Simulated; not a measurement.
# Bi2O2I2S2KNi2, PBE: a self-consistent calculation at fixed positions

Program: an electronic-structure code (development build), plane waves with its own PAW datasets. The cell is a stack of two films. It was generated, and needn't be a real material.

## Input

Lengths are in Å, energies in eV and positions fractional. Keys for the starting density, mixing and convergence are left out.

```yaml
crystal:
  lattice:
    - [3.871088, -0.006611, 0.010338]
    - [0.929084, 7.985912, -0.18233]
    - [0.02237, -0.196546, 8.430035]
  atoms:
    - { symbol: Bi, position: [0.654141, 0.809282, 0.126718] }
    - { symbol: Bi, position: [0.174135, 0.524359, 0.414937] }
    - { symbol: O, position: [0.164276, 0.653263, 0.148479] }
    - { symbol: O, position: [0.642537, 0.658722, 0.430363] }
    - { symbol: I, position: [0.667476, 0.337944, 0.145944] }
    - { symbol: I, position: [0.143553, 0.997693, 0.419611] }
    - { symbol: S, position: [0.90615, 0.393594, 0.791478] }
    - { symbol: S, position: [0.158236, 0.881036, 0.883591] }
    - { symbol: K, position: [0.5758, 0.063367, 0.660263] }
    - { symbol: Ni, position: [0.790667, 0.661517, 0.920437] }
    - { symbol: Ni, position: [0.311486, 0.608804, 0.745969] }
kpoints:
  mp_grid: { grid: [5, 3, 2], shift: [0.5, 0.0, 0.5] }
magnetization:
  spin_polarized: false
scf:
  occupations: { method: fermi_dirac, width: 0.0398 }
  lower_state_search: "off"
hamiltonian:
  pseudopotentials: { kind: paw }
  xc: pbe
basis:
  ecutwfc: 420
```

## Result

- Free energy: -55970.8150 eV per cell, -5088.2559 eV per atom (its zero depends on the PAW datasets)
- Energy extrapolated to zero smearing: -55970.7770 eV per cell
- Valence electrons: 133
- k-points at the start of the run: 15
- Spin: not polarised

Electrons near each atom are the smooth valence density's integral over a sphere (radii in Å: Bi 1.40, O 0.95, I 1.40, S 1.32, K 1.40, Ni 1.38). The spheres may overlap, only waves up to 11 Å⁻¹ are summed, and the values aren't ionic charges.

| Atom | Electrons |
|---|---|
| Bi 1 | 13.00 |
| Bi 2 | 12.64 |
| O 3 | 5.54 |
| O 4 | 5.55 |
| I 5 | 15.02 |
| I 6 | 15.20 |
| S 7 | 5.10 |
| S 8 | 5.26 |
| K 9 | 7.99 |
| Ni 10 | 18.06 |
| Ni 11 | 17.29 |

Long-wave Fourier components of the smooth valence density, as its integral over the cell times exp(-iG·r), in electrons:

| h k l | d, Å | Re | Im |
|---|---|---|---|
| 0 0 1 | 8.423 | 7.58 | -2.63 |
| 0 1 0 | 7.981 | -22.5 | 33.7 |
| 0 1 -1 | 5.933 | -3.48 | 19.1 |
| 0 1 1 | 5.664 | -21.5 | 5.54 |
| 0 0 2 | 4.212 | -2.69 | 8.52 |
| 0 2 0 | 3.990 | 7.04 | -19.7 |
| 1 0 0 | 3.846 | -2.37 | 2.36 |
| 0 1 -2 | 3.798 | 25.4 | 10.2 |
| 0 2 -1 | 3.673 | -57.8 | 3.37 |
| 0 1 2 | 3.655 | -5.12 | 0.73 |
| 1 1 0 | 3.630 | 4.76 | 0.08 |
| 0 2 1 | 3.543 | -7.78 | 13.6 |
| 1 0 1 | 3.513 | 3.11 | 27.4 |
| 1 0 -1 | 3.484 | -12.0 | 31.8 |

This state isn't known to be the ground state.
